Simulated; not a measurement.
# Pb2CoTeO6, PBE +U: a self-consistent calculation at fixed positions

Program: an electronic-structure code (development build), plane waves with its own PAW datasets. The cell is strained, with displaced atoms. It was generated, and needn't be a real material.

## Input

Lengths are in Å, energies in eV and positions fractional. Keys for the starting density, mixing and convergence are left out.

```yaml
crystal:
  lattice:
    - [-2.844899, 2.841134, 4.009981]
    - [2.866147, -2.838674, 4.023269]
    - [2.864714, 2.858489, -4.00824]
  atoms:
    - { symbol: Pb, position: [0.286356, 0.731923, 0.501241] }
    - { symbol: Pb, position: [0.727796, 0.257004, 0.472937] }
    - { symbol: Co, position: [0.05346, 0.986702, 0.023604] }
    - { symbol: Te, position: [0.506288, 0.481684, 0.955422] }
    - { symbol: O, position: [0.299465, 0.273079, 0.54755] }
    - { symbol: O, position: [0.320437, 0.706716, 0.012045] }
    - { symbol: O, position: [0.714859, 0.725337, 0.435195] }
    - { symbol: O, position: [0.737231, 0.278077, 0.981763] }
    - { symbol: O, position: [0.33039, 0.302897, 0.051986] }
    - { symbol: O, position: [0.729515, 0.73534, 0.001157] }
kpoints:
  mp_grid: { grid: [4, 4, 5], shift: [0.0, 0.5, 0.0] }
magnetization:
  spin_polarized: true
scf:
  occupations: { method: gaussian, width: 0.0875 }
hamiltonian:
  pseudopotentials: { kind: paw }
  xc: pbe
  hubbard: { projectors: atomic, sites: [{ species: Co, l: d, u_eff: 2.53 }] }
total_charge: -2
basis:
  ecutwfc: 420
```

## Result

- Free energy: -39286.2048 eV per cell, -3928.6205 eV per atom (its zero depends on the PAW datasets)
- Energy extrapolated to zero smearing: -39286.1982 eV per cell
- Valence electrons: 99
- k-points at the start of the run: 40
- Spin: collinear
- Total spin moment of the cell: about 2.0 μB

Electrons near each atom are the smooth valence density's integral over a sphere (radii in Å: Pb 1.40, Co 1.39, Te 1.40, O 0.95). The spheres may overlap, only waves up to 11 Å⁻¹ are summed, and the values aren't ionic charges. The spin moments are the program's own, from other spheres that don't overlap.

| Atom | Electrons | Spin moment, μB |
|---|---|---|
| Pb 1 | 11.95 | 0.00 |
| Pb 2 | 11.98 | 0.00 |
| Co 3 | 16.30 | 1.83 |
| Te 4 | 17.86 | 0.01 |
| O 5 | 6.05 | 0.01 |
| O 6 | 6.03 | 0.01 |
| O 7 | 5.75 | 0.01 |
| O 8 | 5.89 | 0.01 |
| O 9 | 5.84 | 0.01 |
| O 10 | 5.92 | 0.01 |

Eigenvalues of the Hubbard occupation matrices (spin up; spin down):

- Co 3 3d: 0.98 0.99 0.99 0.99 0.99; 0.08 0.10 0.96 0.97 0.97

Long-wave Fourier components of the smooth valence density, as its integral over the cell times exp(-iG·r), in electrons:

| h k l | d, Å | Re | Im |
|---|---|---|---|
| 0 1 0 | 4.677 | -5.24 | 0.02 |
| 1 0 -1 | 4.654 | 0.53 | 1.20 |
| 1 0 0 | 4.650 | -10.8 | -2.91 |
| 0 1 -1 | 4.647 | -0.30 | 5.14 |
| 0 0 1 | 4.055 | 16.7 | -2.52 |
| 1 -1 0 | 4.027 | 17.4 | -5.20 |
| 1 1 -1 | 4.017 | 17.2 | -3.25 |
| 1 -1 -1 | 2.865 | 26.0 | -5.49 |
| 1 1 0 | 2.860 | 28.3 | -1.12 |
| 1 -1 1 | 2.850 | 25.6 | -5.99 |
| 0 2 -1 | 2.849 | 26.9 | 2.88 |
| 1 1 -2 | 2.848 | 25.5 | -6.41 |
| 2 0 -1 | 2.839 | 25.7 | -8.19 |
| 0 1 1 | 2.449 | 4.13 | -2.71 |

This state isn't known to be the ground state.
